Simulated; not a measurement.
# O8Rb4Mg2Li2, LDA: a self-consistent calculation at fixed positions

Program: an electronic-structure code (development build), plane waves with its own PAW datasets. The cell is disordered. It was generated, and needn't be a real material.

## Input

Lengths are in Å, energies in eV and positions fractional. Keys for the starting density, mixing and convergence are left out.

```yaml
crystal:
  lattice:
    - [6.69373, 0.9584, 0.804976]
    - [-0.620024, 6.331032, 0.210456]
    - [-0.692267, -1.023347, 6.546996]
  atoms:
    - { symbol: O, position: [0.355976, 0.961395, 0.413791] }
    - { symbol: O, position: [0.39602, 0.283131, 0.802977] }
    - { symbol: Rb, position: [0.338543, 0.578631, 0.54273] }
    - { symbol: Rb, position: [0.991299, 0.288806, 0.797383] }
    - { symbol: O, position: [0.146156, 0.903172, 0.842581] }
    - { symbol: O, position: [0.582392, 0.43525, 0.997729] }
    - { symbol: Mg, position: [0.732479, 0.888444, 0.646198] }
    - { symbol: Mg, position: [0.601905, 0.171327, 0.40822] }
    - { symbol: Li, position: [0.190929, 0.207319, 0.260909] }
    - { symbol: Li, position: [0.049924, 0.937361, 0.453088] }
    - { symbol: O, position: [0.712046, 0.548387, 0.665292] }
    - { symbol: O, position: [0.167388, 0.648857, 0.915757] }
    - { symbol: O, position: [0.835876, 0.682094, 0.899934] }
    - { symbol: O, position: [0.209442, 0.472723, 0.097761] }
    - { symbol: Rb, position: [0.488353, 0.855304, 0.036622] }
    - { symbol: Rb, position: [0.847977, 0.53932, 0.288345] }
kpoints:
  mp_grid: { grid: [3, 3, 3], shift: [0.5, 0.5, 0.5] }
magnetization:
  spin_polarized: false
scf:
  occupations: { method: fermi_dirac }
  lower_state_search: "off"
hamiltonian:
  pseudopotentials: { kind: paw }
  xc: lda
basis:
  ecutwfc: 420
```

## Result

- Free energy: -21313.8005 eV per cell, -1332.1125 eV per atom (its zero depends on the PAW datasets)
- Energy extrapolated to zero smearing: -21313.6179 eV per cell
- Valence electrons: 110
- k-points at the start of the run: 14
- Spin: not polarised

Electrons near each atom are the smooth valence density's integral over a sphere (radii in Å: O 0.95, Rb 1.40, Mg 1.40, Li 1.40). The spheres may overlap, only waves up to 11 Å⁻¹ are summed, and the values aren't ionic charges.

| Atom | Electrons |
|---|---|
| O 1 | 5.49 |
| O 2 | 5.24 |
| Rb 3 | 7.52 |
| Rb 4 | 7.54 |
| O 5 | 5.35 |
| O 6 | 5.24 |
| Mg 7 | 8.90 |
| Mg 8 | 8.85 |
| Li 9 | 2.62 |
| Li 10 | 2.65 |
| O 11 | 5.40 |
| O 12 | 5.29 |
| O 13 | 5.31 |
| O 14 | 5.38 |
| Rb 15 | 7.54 |
| Rb 16 | 7.53 |

Long-wave Fourier components of the smooth valence density, as its integral over the cell times exp(-iG·r), in electrons:

| h k l | d, Å | Re | Im |
|---|---|---|---|
| 1 0 0 | 6.802 | -8.44 | 0.94 |
| 0 0 1 | 6.622 | 2.10 | 14.5 |
| 0 1 0 | 6.319 | -9.55 | 7.62 |
| 0 1 -1 | 4.845 | -6.83 | 5.38 |
| 1 0 -1 | 4.750 | 10.7 | -15.2 |
| 1 1 0 | 4.743 | -8.22 | 2.83 |
| 1 0 1 | 4.739 | 3.28 | -3.01 |
| 1 -1 0 | 4.523 | -3.44 | -6.48 |
| 0 1 1 | 4.340 | -19.0 | 3.89 |
| 1 1 -1 | 4.020 | 0.74 | -6.23 |
| 1 -1 1 | 3.877 | -0.68 | 13.7 |
| 1 1 1 | 3.711 | -3.44 | 0.24 |
| 1 -1 -1 | 3.608 | 4.62 | -13.7 |
| 2 0 0 | 3.401 | -11.2 | -4.39 |

This state isn't known to be the ground state.
